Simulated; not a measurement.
# C8H8Co, a composed functional: a self-consistent calculation at fixed positions

Program: an electronic-structure code (development build), plane waves with its own PAW datasets. The cell is a crystal's, with a point defect. It was generated, and needn't be a real material.

## Input

Lengths are in Å, energies in eV and positions fractional. Keys for the starting density, mixing and convergence are left out.

```yaml
crystal:
  lattice:
    - [6.159045, -0.011572, 0.018315]
    - [-0.011572, 6.14601, -0.004111]
    - [0.018315, -0.004111, 6.171112]
  atoms:
    - { symbol: C, position: [0.044452, 0.053611, 0.03962] }
    - { symbol: C, position: [0.438271, 0.930736, 0.556028] }
    - { symbol: C, position: [0.554628, 0.451733, 0.946787] }
    - { symbol: C, position: [0.931355, 0.551655, 0.448318] }
    - { symbol: C, position: [0.955923, 0.937704, 0.964563] }
    - { symbol: C, position: [0.533255, 0.048515, 0.470074] }
    - { symbol: C, position: [0.431729, 0.556817, 0.053076] }
    - { symbol: C, position: [0.070508, 0.441146, 0.57263] }
    - { symbol: H, position: [0.15782, 0.154029, 0.150782] }
    - { symbol: H, position: [0.374521, 0.850434, 0.639648] }
    - { symbol: H, position: [0.647026, 0.343722, 0.855843] }
    - { symbol: H, position: [0.854044, 0.633988, 0.344521] }
    - { symbol: H, position: [0.857449, 0.848024, 0.854118] }
    - { symbol: H, position: [0.651502, 0.173407, 0.353752] }
    - { symbol: H, position: [0.368489, 0.646657, 0.139422] }
    - { symbol: H, position: [0.15362, 0.347477, 0.638016] }
    - { symbol: Co, position: [0.459754, 0.521557, 0.497354] }
kpoints:
  mp_grid: { grid: [3, 3, 3], shift: [0.5, 0.0, 0.0] }
magnetization:
  spin_polarized: false
scf:
  occupations: { method: fermi_dirac }
  lower_state_search: "off"
hamiltonian:
  pseudopotentials: { kind: paw }
  xc: { exchange: { rpw86: 0.36, rpbe: 0.64 }, correlation: pbe }
basis:
  ecutwfc: 420
```

## Result

- Free energy: -7268.0374 eV per cell, -427.5316 eV per atom (its zero depends on the PAW datasets)
- Energy extrapolated to zero smearing: -7267.8917 eV per cell
- Valence electrons: 57
- k-points at the start of the run: 14
- Spin: not polarised

Electrons near each atom are the smooth valence density's integral over a sphere (radii in Å: C 1.06, H 0.66, Co 1.39). The spheres may overlap, only waves up to 11 Å⁻¹ are summed, and the values aren't ionic charges.

| Atom | Electrons |
|---|---|
| C 1 | 5.04 |
| C 2 | 5.22 |
| C 3 | 4.58 |
| C 4 | 4.29 |
| C 5 | 5.13 |
| C 6 | 4.73 |
| C 7 | 4.79 |
| C 8 | 4.40 |
| H 9 | 0.76 |
| H 10 | 1.29 |
| H 11 | 0.90 |
| H 12 | 1.03 |
| H 13 | 0.87 |
| H 14 | 0.64 |
| H 15 | 1.20 |
| H 16 | 1.17 |
| Co 17 | 15.96 |

Long-wave Fourier components of the smooth valence density, as its integral over the cell times exp(-iG·r), in electrons:

| h k l | d, Å | Re | Im |
|---|---|---|---|
| 0 0 1 | 6.171 | -15.4 | 0.60 |
| 1 0 0 | 6.159 | -15.3 | -4.81 |
| 0 1 0 | 6.146 | -15.8 | 2.63 |
| 1 0 1 | 4.372 | 15.3 | 3.88 |
| 1 -1 0 | 4.359 | 13.8 | 5.63 |
| 0 1 -1 | 4.358 | 14.1 | -2.20 |
| 0 1 1 | 4.352 | 14.7 | -1.38 |
| 1 0 -1 | 4.346 | 14.7 | 3.91 |
| 1 1 0 | 4.342 | 14.6 | 0.89 |
| 1 -1 1 | 3.569 | 6.62 | -5.85 |
| 1 1 1 | 3.557 | 6.45 | -1.46 |
| 1 -1 -1 | 3.552 | 7.25 | -4.07 |
| 1 1 -1 | 3.546 | 6.45 | 0.38 |
| 0 0 2 | 3.086 | 27.6 | -1.02 |

This state isn't known to be the ground state.
